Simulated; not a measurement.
# CrK4As2, a composed functional +U: a self-consistent calculation at fixed positions

Program: an electronic-structure code (development build), plane waves with its own PAW datasets. The cell is a known structure type with other elements put in, at an estimated volume. It was generated, and needn't be a real material.

## Input

Lengths are in Å, energies in eV and positions fractional. Keys for the starting density, mixing and convergence are left out.

```yaml
crystal:
  lattice:
    - [2.859483, 4.952769, 0.0]
    - [-2.859483, 4.952769, 0.0]
    - [0.0, -3.301843, 8.65793]
  atoms:
    - { symbol: Cr, position: [0.0, 0.0, 0.0] }
    - { symbol: K, position: [0.37615, 0.37615, 0.12845] }
    - { symbol: K, position: [0.62385, 0.62385, 0.87155] }
    - { symbol: As, position: [0.07985, 0.07985, 0.23955] }
    - { symbol: As, position: [0.92015, 0.92015, 0.76045] }
    - { symbol: K, position: [0.20833, 0.20833, 0.62499] }
    - { symbol: K, position: [0.79167, 0.79167, 0.37501] }
kpoints:
  mp_grid: { grid: [4, 4, 2], shift: [0.0, 0.0, 0.5] }
magnetization:
  spin_polarized: false
scf:
  occupations: { method: fermi_dirac }
  lower_state_search: "off"
hamiltonian:
  pseudopotentials: { kind: paw }
  xc: { exchange: r2scan, correlation: pbe }
  hubbard:
    projectors: all-electron-ortho-atomic
    sites: [{ species: Cr, l: d, u_eff: 3.94 }]
basis:
  ecutwfc: 500
```

## Result

- Free energy: -19278.2184 eV per cell, -2754.0312 eV per atom (its zero depends on the PAW datasets)
- Energy extrapolated to zero smearing: -19278.2184 eV per cell
- Valence electrons: 80
- k-points at the start of the run: 10
- Spin: not polarised

Electrons near each atom are the smooth valence density's integral over a sphere (radii in Å: Cr 1.40, K 1.40, As 1.40). The spheres may overlap, only waves up to 11 Å⁻¹ are summed, and the values aren't ionic charges.

| Atom | Electrons |
|---|---|
| Cr 1 | 13.76 |
| K 2 | 7.84 |
| K 3 | 7.84 |
| As 4 | 14.40 |
| As 5 | 14.40 |
| K 6 | 7.83 |
| K 7 | 7.83 |

Eigenvalues of the Hubbard occupation matrices (for one spin):

- Cr 1 3d: 0.00 0.31 0.32 0.87 0.99

Long-wave Fourier components of the smooth valence density, as its integral over the cell times exp(-iG·r), in electrons:

| h k l | d, Å | Re | Im |
|---|---|---|---|
| 0 0 1 | 8.658 | 15.0 | 0.00 |
| 1 0 0 | 4.865 | 28.3 | 0.00 |
| 0 1 0 | 4.865 | 28.3 | 0.00 |
| 1 1 -1 | 4.865 | 28.4 | 0.00 |
| 1 0 -1 | 4.628 | 13.8 | 0.00 |
| 0 1 -1 | 4.628 | 13.8 | 0.00 |
| 1 1 0 | 4.628 | 13.8 | 0.00 |
| 0 0 2 | 4.329 | -13.8 | 0.00 |
| 1 0 1 | 3.938 | -5.48 | 0.00 |
| 0 1 1 | 3.938 | -5.48 | 0.00 |
| 1 1 -2 | 3.938 | -5.46 | 0.00 |
| 0 1 -2 | 3.585 | 11.8 | 0.00 |
| 1 0 -2 | 3.585 | 11.8 | 0.00 |
| 1 1 1 | 3.585 | 11.9 | 0.00 |

This state isn't known to be the ground state.
